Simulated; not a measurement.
# GdCo3, PBE +U: a self-consistent calculation at fixed positions

Program: an electronic-structure code (development build), plane waves with its own PAW datasets. The cell is a known structure type with other elements put in, at an estimated volume. It was generated, and needn't be a real material.

## Input

Lengths are in Å, energies in eV and positions fractional. Keys for the starting density, mixing and convergence are left out.

```yaml
crystal:
  lattice:
    - [3.8988973, 0.0, 0.0]
    - [0.0, 3.8988973, 0.0]
    - [0.0, 0.0, 3.8988973]
  atoms:
    - { symbol: Gd, position: [0.0, 0.0, 0.0] }
    - { symbol: Co, position: [0.0, 0.5, 0.5] }
    - { symbol: Co, position: [0.5, 0.0, 0.5] }
    - { symbol: Co, position: [0.5, 0.5, 0.0] }
kpoints:
  mp_grid: { grid: [5, 5, 5], shift: [0.0, 0.0, 0.0] }
magnetization:
  spin_polarized: true
scf:
  occupations: { method: fermi_dirac }
hamiltonian:
  pseudopotentials: { kind: paw }
  xc: pbe
  hubbard:
    projectors: all-electron-ortho-atomic
    sites:
      - { species: Co, l: d, u_eff: 2.69 }
      - { species: Gd, l: f, u_eff: 2.66 }
basis:
  ecutwfc: 420
```

## Result

- Free energy: -24704.9216 eV per cell, -6176.2304 eV per atom (its zero depends on the PAW datasets)
- Energy extrapolated to zero smearing: -24704.8874 eV per cell
- Valence electrons: 69
- k-points at the start of the run: 10
- Spin: collinear
- Total spin moment of the cell: about -3.3 μB

Electrons near each atom are the smooth valence density's integral over a sphere (radii in Å: Gd 1.40, Co 1.39). The spheres may overlap, only waves up to 11 Å⁻¹ are summed, and the values aren't ionic charges. The spin moments are the program's own, from other spheres that don't overlap.

| Atom | Electrons | Spin moment, μB |
|---|---|---|
| Gd 1 | 16.06 | -7.14 |
| Co 2 | 16.59 | 1.45 |
| Co 3 | 16.59 | 1.45 |
| Co 4 | 16.59 | 1.45 |

Long-wave Fourier components of the smooth valence density, as its integral over the cell times exp(-iG·r), in electrons:

| h k l | d, Å | Re | Im |
|---|---|---|---|
| 0 0 1 | 3.899 | -1.43 | 0.00 |
| 0 1 0 | 3.899 | -1.43 | 0.00 |
| 1 0 0 | 3.899 | -1.43 | 0.00 |
| 0 1 1 | 2.757 | -2.43 | 0.00 |
| 0 1 -1 | 2.757 | -2.43 | 0.00 |
| 1 0 1 | 2.757 | -2.43 | 0.00 |
| 1 0 -1 | 2.757 | -2.43 | 0.00 |
| 1 1 0 | 2.757 | -2.43 | 0.00 |
| 1 -1 0 | 2.757 | -2.43 | 0.00 |
| 1 1 1 | 2.251 | 39.2 | 0.00 |
| 1 1 -1 | 2.251 | 39.2 | 0.00 |
| 1 -1 1 | 2.251 | 39.2 | 0.00 |
| 1 -1 -1 | 2.251 | 39.2 | 0.00 |
| 0 0 2 | 1.949 | 34.2 | 0.00 |

This state isn't known to be the ground state.
